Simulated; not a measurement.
# TlC6N6, PBE: a self-consistent calculation at fixed positions

Program: an electronic-structure code (development build), plane waves with its own PAW datasets. The system is an isolated atom, molecule or cluster in a periodic box.

## Input

Lengths are in Å, energies in eV and positions fractional. Keys for the starting density, mixing and convergence are left out.

```yaml
crystal:
  lattice:
    - [14.922899, 0.0, 0.0]
    - [0.0, 14.922899, 0.0]
    - [0.0, 0.0, 14.922899]
  atoms:
    - { symbol: Tl, position: [0.5, 0.5, 0.5] }
    - { symbol: C, position: [0.652702544, 0.5, 0.5] }
    - { symbol: "N", position: [0.73043543, 0.5, 0.5] }
    - { symbol: C, position: [0.5, 0.652702544, 0.5] }
    - { symbol: "N", position: [0.5, 0.73043543, 0.5] }
    - { symbol: C, position: [0.347297456, 0.5, 0.5] }
    - { symbol: "N", position: [0.26956457, 0.5, 0.5] }
    - { symbol: C, position: [0.5, 0.347297456, 0.5] }
    - { symbol: "N", position: [0.5, 0.26956457, 0.5] }
    - { symbol: C, position: [0.5, 0.5, 0.652702544] }
    - { symbol: "N", position: [0.5, 0.5, 0.73043543] }
    - { symbol: C, position: [0.5, 0.5, 0.347297456] }
    - { symbol: "N", position: [0.5, 0.5, 0.26956457] }
kpoints:
  mp_grid: { grid: [1, 1, 1], shift: [0.0, 0.0, 0.0] }
magnetization:
  spin_polarized: false
scf:
  occupations: { method: fermi_dirac }
  lower_state_search: "off"
hamiltonian:
  pseudopotentials: { kind: paw }
  xc: pbe
total_charge: -1
basis:
  ecutwfc: 420
```

## Result

- Free energy: -15242.2209 eV per cell, -1172.4785 eV per atom (its zero depends on the PAW datasets)
- Energy extrapolated to zero smearing: -15242.0822 eV per cell
- Valence electrons: 68
- k-points at the start of the run: 1
- Spin: not polarised

Electrons near each atom are the smooth valence density's integral over a sphere (radii in Å: Tl 1.40, C 1.06, N 1.02). The spheres may overlap, only waves up to 11 Å⁻¹ are summed, and the values aren't ionic charges.

| Atom | Electrons |
|---|---|
| Tl 1 | 11.46 |
| C 2 | 4.54 |
| N 3 | 5.20 |
| C 4 | 4.54 |
| N 5 | 5.20 |
| C 6 | 4.54 |
| N 7 | 5.20 |
| C 8 | 4.54 |
| N 9 | 5.20 |
| C 10 | 4.54 |
| N 11 | 5.20 |
| C 12 | 4.54 |
| N 13 | 5.20 |

Long-wave Fourier components of the smooth valence density, as its integral over the cell times exp(-iG·r), in electrons:

| h k l | d, Å | Re | Im |
|---|---|---|---|
| 0 0 1 | 14.923 | -54.0 | 0.00 |
| 0 1 0 | 14.923 | -54.0 | 0.00 |
| 1 0 0 | 14.923 | -54.0 | 0.00 |
| 0 1 1 | 10.552 | 40.6 | 0.00 |
| 0 1 -1 | 10.552 | 40.6 | 0.00 |
| 1 0 1 | 10.552 | 40.6 | 0.00 |
| 1 0 -1 | 10.552 | 40.6 | 0.00 |
| 1 1 0 | 10.552 | 40.6 | 0.00 |
| 1 -1 0 | 10.552 | 40.6 | 0.00 |
| 1 1 1 | 8.616 | -27.8 | 0.00 |
| 1 1 -1 | 8.616 | -27.8 | 0.00 |
| 1 -1 1 | 8.616 | -27.8 | 0.00 |
| 1 -1 -1 | 8.616 | -27.8 | 0.00 |
| 0 0 2 | 7.461 | 33.2 | 0.00 |

This state isn't known to be the ground state.
